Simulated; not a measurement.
# PbNiF6I, B3LYP: a self-consistent calculation at fixed positions

Program: an electronic-structure code (development build), plane waves with its own PAW datasets. The cell is a crystal's, with a point defect. It was generated, and needn't be a real material.

## Input

Lengths are in Å, energies in eV and positions fractional. Keys for the starting density, mixing and convergence are left out.

```yaml
crystal:
  lattice:
    - [2.844094, 4.968127, 0.071989]
    - [-2.88286, 4.990508, 0.067596]
    - [0.016857, -3.247356, 5.02874]
  atoms:
    - { symbol: Pb, position: [0.470338, 0.57102, 0.518128] }
    - { symbol: Ni, position: [0.014127, 0.984041, 0.996414] }
    - { symbol: F, position: [0.211492, 0.628415, 0.788025] }
    - { symbol: F, position: [0.938858, 0.257338, 0.802969] }
    - { symbol: F, position: [0.588685, 0.8553, 0.662019] }
    - { symbol: F, position: [0.800222, 0.396228, 0.266828] }
    - { symbol: F, position: [0.130966, 0.767284, 0.308446] }
    - { symbol: F, position: [0.373205, 0.032255, 0.227071] }
    - { symbol: I, position: [0.125209, 0.288962, 0.557756] }
kpoints:
  mp_grid: { grid: [2, 2, 2], shift: [0, 0, 0] }
magnetization:
  spin_polarized: false
scf:
  occupations: { method: fermi_dirac, width: 0.1363 }
hamiltonian:
  pseudopotentials: { kind: paw }
  xc: b3lyp
basis:
  ecutwfc: 420
```

## Result

The hybrid ran on the mesh above. Its free energy and density were then corrected to a 4×4×4 mesh, by adding the change that a BLYP run showed between the two meshes.

- Free energy: -30148.8875 eV per cell, -3349.8764 eV per atom (its zero depends on the PAW datasets)
- Valence electrons: 91
- k-points at the start of the run: 8
- Spin: not polarised

Electrons near each atom are the smooth valence density's integral over a sphere (radii in Å: Pb 1.40, Ni 1.38, F 0.96, I 1.40). The spheres may overlap, only waves up to 11 Å⁻¹ are summed, and the values aren't ionic charges.

| Atom | Electrons |
|---|---|
| Pb 1 | 12.81 |
| Ni 2 | 17.40 |
| F 3 | 6.80 |
| F 4 | 6.70 |
| F 5 | 6.90 |
| F 6 | 6.77 |
| F 7 | 6.83 |
| F 8 | 6.69 |
| I 9 | 15.21 |

Long-wave Fourier components of the smooth valence density, as its integral over the cell times exp(-iG·r), in electrons:

| h k l | d, Å | Re | Im |
|---|---|---|---|
| 0 0 1 | 5.074 | -9.24 | 5.32 |
| 0 1 0 | 4.752 | 4.24 | -2.41 |
| 1 0 0 | 4.727 | 18.6 | -16.1 |
| 1 1 -1 | 4.692 | 18.8 | 11.9 |
| 1 1 0 | 4.221 | 15.3 | -17.2 |
| 0 1 -1 | 4.144 | 22.5 | 7.92 |
| 1 0 -1 | 4.119 | 18.0 | 3.21 |
| 0 1 1 | 3.042 | 22.5 | -1.58 |
| 1 0 1 | 3.039 | 17.6 | 7.87 |
| 1 1 -2 | 2.983 | 18.2 | -15.4 |
| 1 2 -1 | 2.881 | 11.8 | -11.2 |
| 1 -1 0 | 2.863 | 5.55 | 11.0 |
| 2 1 -1 | 2.861 | 16.1 | -1.49 |
| 1 1 1 | 2.630 | 14.3 | 2.44 |

This state isn't known to be the ground state.
